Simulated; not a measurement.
# GaN, LDA: a self-consistent calculation at fixed positions

Program: an electronic-structure code (development build), plane waves with its own PAW datasets. The system is an isolated atom, molecule or cluster in a periodic box.

## Input

Lengths are in Å, energies in eV and positions fractional. Keys for the starting density, mixing and convergence are left out.

```yaml
crystal:
  lattice:
    - [8.015672, 0.0, 0.0]
    - [0.0, 9.412949, 0.0]
    - [0.0, 0.0, 8.865023]
  atoms:
    - { symbol: Ga, position: [0.492637599, 0.571442555, 0.447736904], spin: 2.0 }
    - { symbol: "N", position: [0.507362401, 0.428557445, 0.552263096] }
kpoints:
  mp_grid: { grid: [1, 1, 1], shift: [0.0, 0.0, 0.0] }
magnetization:
  spin_polarized: true
scf:
  occupations: { method: fermi_dirac }
hamiltonian:
  pseudopotentials: { kind: paw }
  xc: lda
basis:
  ecutwfc: 420
```

## Result

- Free energy: -4074.1967 eV per cell, -2037.0983 eV per atom (its zero depends on the PAW datasets)
- Energy extrapolated to zero smearing: -4074.1236 eV per cell
- Valence electrons: 18
- k-points at the start of the run: 1
- Spin: collinear
- Total spin moment of the cell: about 2.0 μB

Electrons near each atom are the smooth valence density's integral over a sphere (radii in Å: Ga 1.40, N 1.02). The spheres may overlap, only waves up to 11 Å⁻¹ are summed, and the values aren't ionic charges. The spin moments are the program's own, from other spheres that don't overlap.

| Atom | Electrons | Spin moment, μB |
|---|---|---|
| Ga 1 | 12.50 | 0.06 |
| N 2 | 4.58 | 0.87 |

Long-wave Fourier components of the smooth valence density, as its integral over the cell times exp(-iG·r), in electrons:

| h k l | d, Å | Re | Im |
|---|---|---|---|
| 0 1 0 | 9.413 | -15.4 | 3.08 |
| 0 0 1 | 8.865 | -16.2 | -2.28 |
| 1 0 0 | 8.016 | -16.9 | -0.33 |
| 0 1 1 | 6.454 | 16.2 | -0.83 |
| 0 1 -1 | 6.454 | 11.6 | -4.74 |
| 1 1 0 | 6.103 | 14.9 | -2.67 |
| 1 -1 0 | 6.103 | 14.2 | 3.23 |
| 1 0 1 | 5.946 | 15.0 | 2.49 |
| 1 0 -1 | 5.946 | 15.5 | -1.90 |
| 1 1 1 | 5.027 | -15.4 | 0.49 |
| 1 1 -1 | 5.027 | -11.4 | 4.37 |
| 1 -1 1 | 5.027 | -10.4 | -4.78 |
| 1 -1 -1 | 5.027 | -15.2 | -1.10 |
| 0 2 0 | 4.707 | 9.38 | -5.02 |

This state isn't known to be the ground state.
